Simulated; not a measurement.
# Na3ZnSi, PBE: a self-consistent calculation at fixed positions

Program: an electronic-structure code (development build), plane waves with its own PAW datasets. The cell is a known structure type with other elements put in, at an estimated volume. It was generated, and needn't be a real material.

## Input

Lengths are in Å, energies in eV and positions fractional. Keys for the starting density, mixing and convergence are left out.

```yaml
crystal:
  lattice:
    - [4.481959, 0.0, 0.0]
    - [0.0, 4.481959, 0.0]
    - [0.0, 0.0, 4.481959]
  atoms:
    - { symbol: Na, position: [0.0, 0.5, 0.5] }
    - { symbol: Na, position: [0.5, 0.0, 0.5] }
    - { symbol: Na, position: [0.5, 0.5, 0.0] }
    - { symbol: Zn, position: [0.0, 0.0, 0.0] }
    - { symbol: Si, position: [0.5, 0.5, 0.5] }
kpoints:
  mp_grid: { grid: [4, 4, 4], shift: [0.0, 0.0, 0.0] }
magnetization:
  spin_polarized: false
scf:
  occupations: { method: fermi_dirac }
  lower_state_search: "off"
hamiltonian:
  pseudopotentials: { kind: paw }
  xc: pbe
basis:
  ecutwfc: 420
```

## Result

- Free energy: -8407.3047 eV per cell, -1681.4609 eV per atom (its zero depends on the PAW datasets)
- Energy extrapolated to zero smearing: -8407.2572 eV per cell
- Valence electrons: 43
- k-points at the start of the run: 10
- Spin: not polarised

Electrons near each atom are the smooth valence density's integral over a sphere (radii in Å: Na 1.40, Zn 1.40, Si 1.40). The spheres may overlap, only waves up to 11 Å⁻¹ are summed, and the values aren't ionic charges.

| Atom | Electrons |
|---|---|
| Na 1 | 8.89 |
| Na 2 | 8.89 |
| Na 3 | 8.89 |
| Zn 4 | 10.95 |
| Si 5 | 3.55 |

Long-wave Fourier components of the smooth valence density, as its integral over the cell times exp(-iG·r), in electrons:

| h k l | d, Å | Re | Im |
|---|---|---|---|
| 0 0 1 | 4.482 | -0.06 | 0.00 |
| 0 1 0 | 4.482 | -0.06 | 0.00 |
| 1 0 0 | 4.482 | -0.06 | 0.00 |
| 0 1 1 | 3.169 | 3.24 | 0.00 |
| 0 1 -1 | 3.169 | 3.24 | 0.00 |
| 1 0 1 | 3.169 | 3.24 | 0.00 |
| 1 0 -1 | 3.169 | 3.24 | 0.00 |
| 1 1 0 | 3.169 | 3.24 | 0.00 |
| 1 -1 0 | 3.169 | 3.24 | 0.00 |
| 1 1 1 | 2.588 | 25.7 | 0.00 |
| 1 1 -1 | 2.588 | 25.7 | 0.00 |
| 1 -1 1 | 2.588 | 25.7 | 0.00 |
| 1 -1 -1 | 2.588 | 25.7 | 0.00 |
| 0 0 2 | 2.241 | 24.3 | 0.00 |

This state isn't known to be the ground state.
